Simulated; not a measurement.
# TaF6Cs2Tl, revPBE: a self-consistent calculation at fixed positions

Program: an electronic-structure code (development build), plane waves with its own PAW datasets. The cell is a known structure type with other elements put in, at an estimated volume. It was generated, and needn't be a real material.

## Input

Lengths are in Å, energies in eV and positions fractional. Keys for the starting density, mixing and convergence are left out.

```yaml
crystal:
  lattice:
    - [0.0, 4.694067, 4.694067]
    - [4.694067, 0.0, 4.694067]
    - [4.694067, 4.694067, 0.0]
  atoms:
    - { symbol: Ta, position: [0.0, 0.0, 0.0] }
    - { symbol: F, position: [0.79, 0.21, 0.21] }
    - { symbol: F, position: [0.21, 0.79, 0.21] }
    - { symbol: F, position: [0.21, 0.79, 0.79] }
    - { symbol: F, position: [0.79, 0.21, 0.79] }
    - { symbol: F, position: [0.21, 0.21, 0.79] }
    - { symbol: F, position: [0.79, 0.79, 0.21] }
    - { symbol: Cs, position: [0.25, 0.25, 0.25] }
    - { symbol: Cs, position: [0.75, 0.75, 0.75] }
    - { symbol: Tl, position: [0.5, 0.5, 0.5] }
kpoints:
  mp_grid: { grid: [4, 4, 4], shift: [0.0, 0.0, 0.0] }
magnetization:
  spin_polarized: false
scf:
  occupations: { method: fermi_dirac }
  lower_state_search: "off"
hamiltonian:
  pseudopotentials: { kind: paw }
  xc: revpbe
basis:
  ecutwfc: 420
```

## Result

- Free energy: -37617.7196 eV per cell, -3761.7720 eV per atom (its zero depends on the PAW datasets)
- Energy extrapolated to zero smearing: -37617.5470 eV per cell
- Valence electrons: 86
- k-points at the start of the run: 8
- Spin: not polarised

Electrons near each atom are the smooth valence density's integral over a sphere (radii in Å: Ta 1.40, F 0.96, Cs 1.40, Tl 1.40). The spheres may overlap, only waves up to 11 Å⁻¹ are summed, and the values aren't ionic charges.

| Atom | Electrons |
|---|---|
| Ta 1 | 11.95 |
| F 2 | 6.75 |
| F 3 | 6.75 |
| F 4 | 6.75 |
| F 5 | 6.75 |
| F 6 | 6.75 |
| F 7 | 6.75 |
| Cs 8 | 6.70 |
| Cs 9 | 6.70 |
| Tl 10 | 11.22 |

Long-wave Fourier components of the smooth valence density, as its integral over the cell times exp(-iG·r), in electrons:

| h k l | d, Å | Re | Im |
|---|---|---|---|
| 0 0 1 | 5.420 | 9.39 | 0.00 |
| 0 1 0 | 5.420 | 9.39 | 0.00 |
| 1 0 0 | 5.420 | 9.39 | 0.00 |
| 1 1 1 | 5.420 | 9.39 | 0.00 |
| 0 1 1 | 4.694 | 22.5 | 0.00 |
| 1 0 1 | 4.694 | 22.5 | 0.00 |
| 1 1 0 | 4.694 | 22.5 | 0.00 |
| 0 1 -1 | 3.319 | 13.4 | 0.00 |
| 1 0 -1 | 3.319 | 13.4 | 0.00 |
| 1 1 2 | 3.319 | 13.4 | 0.00 |
| 1 2 1 | 3.319 | 13.4 | 0.00 |
| 1 -1 0 | 3.319 | 13.4 | 0.00 |
| 2 1 1 | 3.319 | 13.4 | 0.00 |
| 0 1 2 | 2.831 | -2.40 | 0.00 |

This state isn't known to be the ground state.
